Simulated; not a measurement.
# CH3, B3LYP: a self-consistent calculation at fixed positions

Program: an electronic-structure code (development build), plane waves with its own PAW datasets. The system is an isolated atom, molecule or cluster in a periodic box.

## Input

Lengths are in Å, energies in eV and positions fractional. Keys for the starting density, mixing and convergence are left out.

```yaml
crystal:
  lattice:
    - [9.383752, 0.0, 0.0]
    - [0.0, 9.239059, 0.0]
    - [0.0, 0.0, 8.873935]
  atoms:
    - { symbol: C, position: [0.465019823, 0.516273136, 0.527227013], spin: 1.0 }
    - { symbol: H, position: [0.575624665, 0.510034135, 0.551069345] }
    - { symbol: H, position: [0.424375335, 0.407751022, 0.50556934] }
    - { symbol: H, position: [0.44267033, 0.592248978, 0.448930655] }
kpoints:
  mp_grid: { grid: [1, 1, 1], shift: [0, 0, 0] }
magnetization:
  spin_polarized: true
scf:
  occupations: { method: gaussian, width: 0.1649 }
hamiltonian:
  pseudopotentials: { kind: paw }
  xc: b3lyp
basis:
  ecutwfc: 420
```

## Result

- Free energy: -298.9423 eV per cell, -74.7356 eV per atom (its zero depends on the PAW datasets)
- Valence electrons: 7
- k-points at the start of the run: 1
- Spin: collinear
- Total spin moment of the cell: about 1.0 μB

Electrons near each atom are the smooth valence density's integral over a sphere (radii in Å: C 1.06, H 0.66). The spheres may overlap, only waves up to 11 Å⁻¹ are summed, and the values aren't ionic charges. The spin moments are the program's own, from other spheres that don't overlap.

| Atom | Electrons | Spin moment, μB |
|---|---|---|
| C 1 | 4.30 | 0.15 |
| H 2 | 0.91 | 0.00 |
| H 3 | 0.87 | 0.00 |
| H 4 | 0.98 | 0.00 |

Long-wave Fourier components of the smooth valence density, as its integral over the cell times exp(-iG·r), in electrons:

| h k l | d, Å | Re | Im |
|---|---|---|---|
| 1 0 0 | 9.384 | -6.28 | -1.18 |
| 0 1 0 | 9.239 | -6.32 | 0.46 |
| 0 0 1 | 8.874 | -6.43 | 0.72 |
| 1 1 0 | 6.584 | 5.70 | 0.57 |
| 1 -1 0 | 6.584 | 5.67 | 1.45 |
| 1 0 1 | 6.447 | 5.73 | 0.46 |
| 1 0 -1 | 6.447 | 5.83 | 1.75 |
| 0 1 1 | 6.400 | 5.88 | -1.11 |
| 0 1 -1 | 6.400 | 5.74 | 0.30 |
| 1 1 1 | 5.287 | -5.25 | 0.03 |
| 1 1 -1 | 5.287 | -5.22 | -1.14 |
| 1 -1 1 | 5.287 | -5.13 | -0.65 |
| 1 -1 -1 | 5.287 | -5.33 | -2.00 |
| 2 0 0 | 4.692 | 4.52 | 1.92 |

This state isn't known to be the ground state.
